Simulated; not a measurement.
# KAlS2O8, r2SCAN: a self-consistent calculation at fixed positions

Program: an electronic-structure code (development build), plane waves with its own PAW datasets. The cell is a slab in vacuum. It was generated, and needn't be a real material.

## Input

Lengths are in Å, energies in eV and positions fractional. Keys for the starting density, mixing and convergence are left out.

```yaml
crystal:
  lattice:
    - [11.682433, 0.0, 0.0]
    - [-0.125633, 4.826949, 0.0]
    - [0.0, 0.0, 11.390915]
  atoms:
    - { symbol: K, position: [0.865308, 0.724118, 0.12113] }
    - { symbol: Al, position: [0.363439, 0.249785, 0.125898] }
    - { symbol: S, position: [0.062661, 0.232668, 0.152947] }
    - { symbol: S, position: [0.668571, 0.251561, 0.119654] }
    - { symbol: O, position: [0.976949, 0.250553, 0.054303] }
    - { symbol: O, position: [0.783639, 0.218504, 0.201128] }
    - { symbol: O, position: [0.184378, 0.376926, 0.133131] }
    - { symbol: O, position: [0.293131, 0.903992, 0.020025] }
    - { symbol: O, position: [0.100301, 0.917759, 0.2147] }
    - { symbol: O, position: [0.648604, 0.921196, 0.043069] }
    - { symbol: O, position: [0.567532, 0.446263, 0.123833] }
    - { symbol: O, position: [0.454537, 0.8993, 0.233656] }
kpoints:
  mp_grid: { grid: [2, 4, 1], shift: [0.0, 0.0, 0.0] }
magnetization:
  spin_polarized: false
scf:
  occupations: { method: fermi_dirac }
  lower_state_search: "off"
hamiltonian:
  pseudopotentials: { kind: paw }
  xc: r2scan
basis:
  ecutwfc: 500
```

## Result

- Free energy: -8424.6380 eV per cell, -702.0532 eV per atom (its zero depends on the PAW datasets)
- Energy extrapolated to zero smearing: -8424.4292 eV per cell
- Valence electrons: 72
- k-points at the start of the run: 6
- Spin: not polarised

Electrons near each atom are the smooth valence density's integral over a sphere (radii in Å: K 1.40, Al 1.40, S 1.32, O 0.95). The spheres may overlap, only waves up to 11 Å⁻¹ are summed, and the values aren't ionic charges.

| Atom | Electrons |
|---|---|
| K 1 | 7.83 |
| Al 2 | 1.37 |
| S 3 | 7.21 |
| S 4 | 6.72 |
| O 5 | 5.80 |
| O 6 | 5.61 |
| O 7 | 5.74 |
| O 8 | 5.26 |
| O 9 | 5.49 |
| O 10 | 5.41 |
| O 11 | 5.71 |
| O 12 | 5.24 |

Long-wave Fourier components of the smooth valence density, as its integral over the cell times exp(-iG·r), in electrons:

| h k l | d, Å | Re | Im |
|---|---|---|---|
| 1 0 0 | 11.678 | 4.39 | 4.50 |
| 0 0 1 | 11.391 | 44.0 | -45.9 |
| 1 0 1 | 8.154 | 6.34 | 0.07 |
| 1 0 -1 | 8.154 | -0.46 | 7.82 |
| 2 0 0 | 5.839 | -0.17 | -7.45 |
| 0 0 2 | 5.696 | -1.92 | -42.9 |
| 2 0 1 | 5.196 | -8.11 | -7.13 |
| 2 0 -1 | 5.196 | 2.88 | -2.65 |
| 1 0 2 | 5.119 | 5.17 | -4.57 |
| 1 0 -2 | 5.119 | -7.82 | 6.45 |
| 0 1 0 | 4.827 | 10.1 | -6.87 |
| 1 -1 0 | 4.503 | -4.48 | 3.15 |
| 0 1 1 | 4.444 | -1.49 | -9.67 |
| 0 1 -1 | 4.444 | 9.75 | 0.23 |

This state isn't known to be the ground state.
